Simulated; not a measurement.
# ICl4Tl2, PBE: a self-consistent calculation at fixed positions

Program: an electronic-structure code (development build), plane waves with its own PAW datasets. The cell is a known structure type with other elements put in, then strained and with its atoms displaced. It was generated, and needn't be a real material.

## Input

Lengths are in Å, energies in eV and positions fractional. Keys for the starting density, mixing and convergence are left out.

```yaml
crystal:
  lattice:
    - [7.741565, -0.149001, -0.074915]
    - [-0.149001, 7.899103, 0.272337]
    - [-0.044784, 0.162802, 4.424325]
  atoms:
    - { symbol: I, position: [0.000143, 0.997655, 0.000686] }
    - { symbol: Cl, position: [0.233449, 0.235863, 0.954635] }
    - { symbol: Cl, position: [0.748854, 0.23827, 0.001226] }
    - { symbol: Cl, position: [0.784028, 0.773405, 0.029057] }
    - { symbol: Cl, position: [0.206104, 0.783506, 0.006979] }
    - { symbol: Tl, position: [0.008617, 0.51902, 0.532639] }
    - { symbol: Tl, position: [0.498711, 0.017681, 0.433308] }
kpoints:
  mp_grid: { grid: [3, 3, 4], shift: [0.5, 0.5, 0.5] }
magnetization:
  spin_polarized: false
scf:
  occupations: { method: fermi_dirac }
  lower_state_search: "off"
hamiltonian:
  pseudopotentials: { kind: paw }
  xc: pbe
basis:
  ecutwfc: 420
```

## Result

- Free energy: -34721.8890 eV per cell, -4960.2699 eV per atom (its zero depends on the PAW datasets)
- Energy extrapolated to zero smearing: -34721.8235 eV per cell
- Valence electrons: 71
- k-points at the start of the run: 18
- Spin: not polarised

Electrons near each atom are the smooth valence density's integral over a sphere (radii in Å: I 1.40, Cl 1.28, Tl 1.40). The spheres may overlap, only waves up to 11 Å⁻¹ are summed, and the values aren't ionic charges.

| Atom | Electrons |
|---|---|
| I 1 | 15.10 |
| Cl 2 | 6.17 |
| Cl 3 | 6.15 |
| Cl 4 | 6.22 |
| Cl 5 | 6.26 |
| Tl 6 | 11.08 |
| Tl 7 | 11.07 |

Long-wave Fourier components of the smooth valence density, as its integral over the cell times exp(-iG·r), in electrons:

| h k l | d, Å | Re | Im |
|---|---|---|---|
| 0 1 0 | 7.880 | 18.7 | 0.03 |
| 1 0 0 | 7.736 | 19.0 | -0.55 |
| 1 -1 0 | 5.626 | -5.94 | -4.76 |
| 1 1 0 | 5.421 | -5.74 | 4.78 |
| 0 0 1 | 4.416 | 15.4 | -1.69 |
| 0 1 1 | 3.974 | 16.8 | -5.45 |
| 0 2 0 | 3.940 | 10.9 | -1.87 |
| 2 0 0 | 3.868 | 11.6 | -2.34 |
| 1 0 -1 | 3.865 | 12.0 | -4.31 |
| 1 0 1 | 3.806 | 15.9 | 5.74 |
| 0 1 -1 | 3.741 | 12.9 | 5.11 |
| 1 -1 -1 | 3.586 | 27.3 | -2.95 |
| 1 -2 0 | 3.565 | 8.79 | -1.61 |
| 2 -1 0 | 3.524 | 9.77 | -0.62 |

This state isn't known to be the ground state.
